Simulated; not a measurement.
# NbNi3, HSE06: a self-consistent calculation at fixed positions

Program: an electronic-structure code (development build), plane waves with its own PAW datasets. The cell is a known structure type with other elements put in, at an estimated volume. It was generated, and needn't be a real material.

## Input

Lengths are in Å, energies in eV and positions fractional. Keys for the starting density, mixing and convergence are left out.

```yaml
crystal:
  lattice:
    - [3.685001, 0.0, 0.0]
    - [0.0, 3.685001, 0.0]
    - [0.0, 0.0, 3.685001]
  atoms:
    - { symbol: Nb, position: [0.0, 0.0, 0.0] }
    - { symbol: Ni, position: [0.0, 0.5, 0.5] }
    - { symbol: Ni, position: [0.5, 0.0, 0.5] }
    - { symbol: Ni, position: [0.5, 0.5, 0.0] }
kpoints:
  mp_grid: { grid: [3, 3, 3], shift: [0, 0, 0] }
magnetization:
  spin_polarized: false
scf:
  occupations: { method: gaussian, width: 0.0115 }
hamiltonian:
  pseudopotentials: { kind: paw }
  xc: hse06
basis:
  ecutwfc: 420
```

## Result

The hybrid ran on the mesh above. Its free energy and density were then corrected to a 5×5×5 mesh, by adding the change that a PBE run showed between the two meshes.

- Free energy: -22067.2861 eV per cell, -5516.8215 eV per atom (its zero depends on the PAW datasets)
- Valence electrons: 67
- k-points at the start of the run: 4
- Spin: not polarised

Electrons near each atom are the smooth valence density's integral over a sphere (radii in Å: Nb 1.40, Ni 1.38). The spheres may overlap, only waves up to 11 Å⁻¹ are summed, and the values aren't ionic charges.

| Atom | Electrons |
|---|---|
| Nb 1 | 11.40 |
| Ni 2 | 17.99 |
| Ni 3 | 17.99 |
| Ni 4 | 17.99 |

Long-wave Fourier components of the smooth valence density, as the integral over the cell of the density times exp(-iG·r), in electrons:

| h k l | d, Å | Re | Im |
|---|---|---|---|
| 0 0 1 | 3.685 | -6.72 | 0.00 |
| 0 1 0 | 3.685 | -6.72 | 0.00 |
| 1 0 0 | 3.685 | -6.72 | 0.00 |
| 0 1 1 | 2.606 | -7.06 | 0.00 |
| 0 1 -1 | 2.606 | -7.06 | 0.00 |
| 1 0 1 | 2.606 | -7.06 | 0.00 |
| 1 0 -1 | 2.606 | -7.06 | 0.00 |
| 1 1 0 | 2.606 | -7.06 | 0.00 |
| 1 -1 0 | 2.606 | -7.06 | 0.00 |
| 1 1 1 | 2.127 | 37.1 | 0.00 |
| 1 1 -1 | 2.127 | 37.1 | 0.00 |
| 1 -1 1 | 2.127 | 37.1 | 0.00 |
| 1 -1 -1 | 2.127 | 37.1 | 0.00 |
| 0 0 2 | 1.843 | 32.4 | 0.00 |

This state isn't known to be the ground state. Spin polarisation was switched off, and a magnetic state may lie much lower.
